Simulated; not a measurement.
# Dy2Cs2Se6Zn2, PBE: a self-consistent calculation at fixed positions

Program: an electronic-structure code (development build), plane waves with its own PAW datasets. The cell is disordered. It was generated, and needn't be a real material.

## Input

Lengths are in Å, energies in eV and positions fractional. Keys for the starting density, mixing and convergence are left out.

```yaml
crystal:
  lattice:
    - [6.544646, 1.29875, -0.699897]
    - [0.270133, 7.480744, -1.342253]
    - [-0.864726, -0.112317, 7.868146]
  atoms:
    - { symbol: Dy, position: [0.695955, 0.530201, 0.613902] }
    - { symbol: Dy, position: [0.530989, 0.10449, 0.477609] }
    - { symbol: Cs, position: [0.892444, 0.492957, 0.12701] }
    - { symbol: Cs, position: [0.113154, 0.807163, 0.590277] }
    - { symbol: Se, position: [0.499092, 0.325499, 0.844918] }
    - { symbol: Se, position: [0.685066, 0.132175, 0.140506] }
    - { symbol: Se, position: [0.285634, 0.159454, 0.98632] }
    - { symbol: Se, position: [0.255649, 0.629602, 0.973196] }
    - { symbol: Se, position: [0.493119, 0.863007, 0.116211] }
    - { symbol: Se, position: [0.079337, 0.942849, 0.185238] }
    - { symbol: Zn, position: [0.129937, 0.263501, 0.671968] }
    - { symbol: Zn, position: [0.574556, 0.927411, 0.813468] }
kpoints:
  mp_grid: { grid: [3, 3, 3], shift: [0.0, 0.0, 0.5] }
magnetization:
  spin_polarized: false
scf:
  occupations: { method: fermi_dirac }
  lower_state_search: "off"
hamiltonian:
  pseudopotentials: { kind: paw }
  xc: pbe
basis:
  ecutwfc: 420
```

## Result

- Free energy: -71998.9372 eV per cell, -5999.9114 eV per atom (its zero depends on the PAW datasets)
- Energy extrapolated to zero smearing: -71998.0549 eV per cell
- Valence electrons: 178
- k-points at the start of the run: 14
- Spin: not polarised

Electrons near each atom are the smooth valence density's integral over a sphere (radii in Å: Dy 1.40, Cs 1.40, Se 1.40, Zn 1.40). The spheres may overlap, only waves up to 11 Å⁻¹ are summed, and the values aren't ionic charges.

| Atom | Electrons |
|---|---|
| Dy 1 | 17.85 |
| Dy 2 | 17.84 |
| Cs 3 | 6.71 |
| Cs 4 | 6.69 |
| Se 5 | 15.02 |
| Se 6 | 14.98 |
| Se 7 | 15.02 |
| Se 8 | 14.90 |
| Se 9 | 15.02 |
| Se 10 | 14.84 |
| Zn 11 | 11.09 |
| Zn 12 | 11.12 |

Long-wave Fourier components of the smooth valence density, as its integral over the cell times exp(-iG·r), in electrons:

| h k l | d, Å | Re | Im |
|---|---|---|---|
| 0 0 1 | 7.648 | 30.9 | 9.21 |
| 0 1 0 | 7.294 | 25.7 | -16.8 |
| 1 0 0 | 6.407 | -40.6 | -6.31 |
| 0 1 -1 | 5.722 | -1.99 | 35.4 |
| 1 1 0 | 5.413 | -11.9 | 5.29 |
| 1 0 -1 | 5.396 | -11.9 | -11.7 |
| 1 1 -1 | 5.080 | 1.65 | 21.7 |
| 0 1 1 | 4.924 | 20.9 | -26.0 |
| 1 0 1 | 4.537 | -3.48 | -38.6 |
| 1 -1 0 | 4.377 | -18.1 | -20.5 |
| 1 1 1 | 3.962 | 8.63 | -4.53 |
| 1 -1 -1 | 3.849 | -9.65 | -3.31 |
| 0 0 2 | 3.824 | 15.4 | -35.9 |
| 1 -1 1 | 3.752 | -2.66 | 36.2 |

This state isn't known to be the ground state.
